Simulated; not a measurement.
# Bi4Pr2Au2, r2SCAN: a self-consistent calculation at fixed positions

Program: an electronic-structure code (development build), plane waves with its own PAW datasets. The cell is strained, with displaced atoms. It was generated, and needn't be a real material.

## Input

Lengths are in Å, energies in eV and positions fractional. Keys for the starting density, mixing and convergence are left out.

```yaml
crystal:
  lattice:
    - [4.527993, 0.100459, -0.036086]
    - [0.100459, 4.480364, -0.074892]
    - [-0.077024, -0.159852, 9.750035]
  atoms:
    - { symbol: Bi, position: [0.258496, 0.254627, 0.82469] }
    - { symbol: Bi, position: [0.730082, 0.735823, 0.180979] }
    - { symbol: Pr, position: [0.753425, 0.770101, 0.765803] }
    - { symbol: Pr, position: [0.241955, 0.26279, 0.237621] }
    - { symbol: Bi, position: [0.741187, 0.230176, 0.501399] }
    - { symbol: Bi, position: [0.250033, 0.753298, 0.500254] }
    - { symbol: Au, position: [0.750743, 0.252565, 0.992255] }
    - { symbol: Au, position: [0.245963, 0.763448, 0.005297] }
kpoints:
  mp_grid: { grid: [4, 4, 2], shift: [0.5, 0.0, 0.0] }
magnetization:
  spin_polarized: false
scf:
  occupations: { method: fermi_dirac }
  lower_state_search: standard
hamiltonian:
  pseudopotentials: { kind: paw }
  xc: r2scan
basis:
  ecutwfc: 500
```

## Result

- Free energy: -89870.5811 eV per cell, -11233.8226 eV per atom (its zero depends on the PAW datasets)
- Energy extrapolated to zero smearing: -89870.3035 eV per cell
- Valence electrons: 124
- k-points at the start of the run: 16
- Spin: not polarised

Electrons near each atom are the smooth valence density's integral over a sphere (radii in Å: Bi 1.40, Pr 1.40, Au 1.40). The spheres may overlap, only waves up to 11 Å⁻¹ are summed, and the values aren't ionic charges.

| Atom | Electrons |
|---|---|
| Bi 1 | 13.07 |
| Bi 2 | 13.06 |
| Pr 3 | 10.47 |
| Pr 4 | 10.46 |
| Bi 5 | 12.95 |
| Bi 6 | 12.95 |
| Au 7 | 18.04 |
| Au 8 | 18.03 |

Long-wave Fourier components of the smooth valence density, as its integral over the cell times exp(-iG·r), in electrons:

| h k l | d, Å | Re | Im |
|---|---|---|---|
| 0 0 1 | 9.745 | 22.5 | 0.18 |
| 0 0 2 | 4.873 | 22.1 | 1.13 |
| 1 0 0 | 4.524 | -1.49 | -0.07 |
| 0 1 0 | 4.475 | 1.73 | -0.05 |
| 1 0 -1 | 4.127 | -1.22 | -0.61 |
| 0 1 -1 | 4.118 | -5.14 | -2.50 |
| 1 0 1 | 4.081 | 1.80 | 0.27 |
| 0 1 1 | 4.018 | 3.24 | 1.86 |
| 0 1 -2 | 3.351 | -11.0 | -0.85 |
| 1 0 -2 | 3.340 | -9.07 | -0.88 |
| 1 0 2 | 3.291 | 9.81 | -0.03 |
| 1 1 0 | 3.254 | 12.9 | 0.37 |
| 0 0 3 | 3.248 | -12.3 | 1.85 |
| 0 1 2 | 3.244 | 15.6 | 0.17 |

This state isn't known to be the ground state.
